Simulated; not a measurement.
# Ag2Bi4, r2SCAN0: a self-consistent calculation at fixed positions

Program: an electronic-structure code (development build), plane waves with its own PAW datasets. The cell is a known structure type with other elements put in, then strained and with its atoms displaced. It was generated, and needn't be a real material.

## Input

Lengths are in Å, energies in eV and positions fractional. Keys for the starting density, mixing and convergence are left out.

```yaml
crystal:
  lattice:
    - [-3.29584, 3.280132, 2.806715]
    - [3.289344, -3.276826, 2.795256]
    - [3.325934, 3.30692, -2.80285]
  atoms:
    - { symbol: Ag, position: [0.242348, 0.241214, 0.013376] }
    - { symbol: Ag, position: [0.72927, 0.753965, 0.993372] }
    - { symbol: Bi, position: [0.660291, 0.143678, 0.806909] }
    - { symbol: Bi, position: [0.160821, 0.352553, 0.50162] }
    - { symbol: Bi, position: [0.334287, 0.857626, 0.196414] }
    - { symbol: Bi, position: [0.846862, 0.636004, 0.499283] }
kpoints:
  mp_grid: { grid: [3, 3, 2], shift: [0, 0, 0] }
magnetization:
  spin_polarized: false
scf:
  occupations: { method: gaussian, width: 0.2364 }
hamiltonian:
  pseudopotentials: { kind: paw }
  xc: r2scan0
basis:
  ecutwfc: 500
```

## Result

The hybrid ran on the mesh above. Its free energy and density were then corrected to a 4×4×4 mesh, by adding the change that an r2SCAN run showed between the two meshes.

- Free energy: -64836.7699 eV per cell, -10806.1283 eV per atom (its zero depends on the PAW datasets)
- Valence electrons: 98
- k-points at the start of the run: 10
- Spin: not polarised

Electrons near each atom are the smooth valence density's integral over a sphere (radii in Å: Ag 1.40, Bi 1.40). The spheres may overlap, only waves up to 11 Å⁻¹ are summed, and the values aren't ionic charges.

| Atom | Electrons |
|---|---|
| Ag 1 | 18.42 |
| Ag 2 | 18.42 |
| Bi 3 | 13.03 |
| Bi 4 | 13.06 |
| Bi 5 | 13.03 |
| Bi 6 | 13.03 |

Long-wave Fourier components of the smooth valence density, as its integral over the cell times exp(-iG·r), in electrons:

| h k l | d, Å | Re | Im |
|---|---|---|---|
| 0 0 1 | 4.689 | 16.9 | -0.69 |
| 1 -1 0 | 4.646 | 16.0 | 1.46 |
| 1 0 -1 | 4.280 | 2.11 | 0.69 |
| 0 1 0 | 4.270 | 1.10 | -0.52 |
| 1 0 0 | 4.270 | -0.58 | -0.58 |
| 0 1 -1 | 4.265 | 5.25 | 0.56 |
| 1 -1 -1 | 3.308 | 17.9 | 2.75 |
| 1 -1 1 | 3.293 | 13.4 | 1.66 |
| 1 1 -1 | 2.801 | 5.33 | -2.46 |
| 1 0 -2 | 2.623 | 22.3 | 0.60 |
| 0 1 1 | 2.620 | 20.7 | 0.10 |
| 1 0 1 | 2.616 | -22.8 | -0.05 |
| 0 1 -2 | 2.616 | -17.7 | -0.35 |
| 2 -1 -1 | 2.610 | -23.7 | 0.32 |

This state isn't known to be the ground state.
